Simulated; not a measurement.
# Cd4Zr4, a composed functional: a self-consistent calculation at fixed positions

Program: an electronic-structure code (development build), plane waves with its own PAW datasets. The cell is disordered. It was generated, and needn't be a real material.

## Input

Lengths are in Å, energies in eV and positions fractional. Keys for the starting density, mixing and convergence are left out.

```yaml
crystal:
  lattice:
    - [4.896339, 1.413393, -0.105246]
    - [-0.716129, 6.413148, -0.084513]
    - [-0.054526, -0.667252, 6.056056]
  atoms:
    - { symbol: Cd, position: [0.515853, 0.287595, 0.786267] }
    - { symbol: Cd, position: [0.775249, 0.883844, 0.693905] }
    - { symbol: Cd, position: [0.624887, 0.525091, 0.479172] }
    - { symbol: Cd, position: [0.569105, 0.169075, 0.205068] }
    - { symbol: Zr, position: [0.050821, 0.185204, 0.970499] }
    - { symbol: Zr, position: [0.100823, 0.173799, 0.46874] }
    - { symbol: Zr, position: [0.91278, 0.763853, 0.233491] }
    - { symbol: Zr, position: [0.392618, 0.734576, 0.945045] }
kpoints:
  mp_grid: { grid: [4, 3, 3], shift: [0.5, 0.5, 0.0] }
magnetization:
  spin_polarized: false
scf:
  occupations: { method: cold, width: 0.0359 }
  lower_state_search: "off"
hamiltonian:
  pseudopotentials: { kind: paw }
  xc: { exchange: r2scan, correlation: pbesol }
basis:
  ecutwfc: 500
```

## Result

- Free energy: -49911.3088 eV per cell, -6238.9136 eV per atom (its zero depends on the PAW datasets)
- Energy extrapolated to zero smearing: -49911.3088 eV per cell
- Valence electrons: 128
- k-points at the start of the run: 18
- Spin: not polarised

Electrons near each atom are the smooth valence density's integral over a sphere (radii in Å: Cd 1.40, Zr 1.40). The spheres may overlap, only waves up to 11 Å⁻¹ are summed, and the values aren't ionic charges.

| Atom | Electrons |
|---|---|
| Cd 1 | 19.07 |
| Cd 2 | 18.95 |
| Cd 3 | 18.91 |
| Cd 4 | 19.01 |
| Zr 5 | 10.03 |
| Zr 6 | 9.94 |
| Zr 7 | 9.94 |
| Zr 8 | 9.92 |

Long-wave Fourier components of the smooth valence density, as its integral over the cell times exp(-iG·r), in electrons:

| h k l | d, Å | Re | Im |
|---|---|---|---|
| 0 1 0 | 6.320 | 8.73 | -16.6 |
| 0 0 1 | 6.043 | -4.59 | 8.14 |
| 1 0 0 | 5.020 | -25.4 | 28.8 |
| 0 1 -1 | 4.636 | 14.9 | -6.49 |
| 1 1 0 | 4.287 | 6.48 | 17.2 |
| 0 1 1 | 4.141 | 8.99 | -4.55 |
| 1 0 -1 | 3.939 | 1.90 | -10.0 |
| 1 0 1 | 3.788 | -4.24 | -21.8 |
| 1 1 -1 | 3.695 | 5.84 | 8.66 |
| 1 -1 0 | 3.651 | 25.6 | -14.4 |
| 1 1 1 | 3.328 | -4.38 | 12.4 |
| 1 -1 1 | 3.176 | -32.5 | 22.1 |
| 0 2 0 | 3.160 | -24.9 | -5.55 |
| 1 -1 -1 | 3.076 | -10.9 | -10.4 |

This state isn't known to be the ground state.
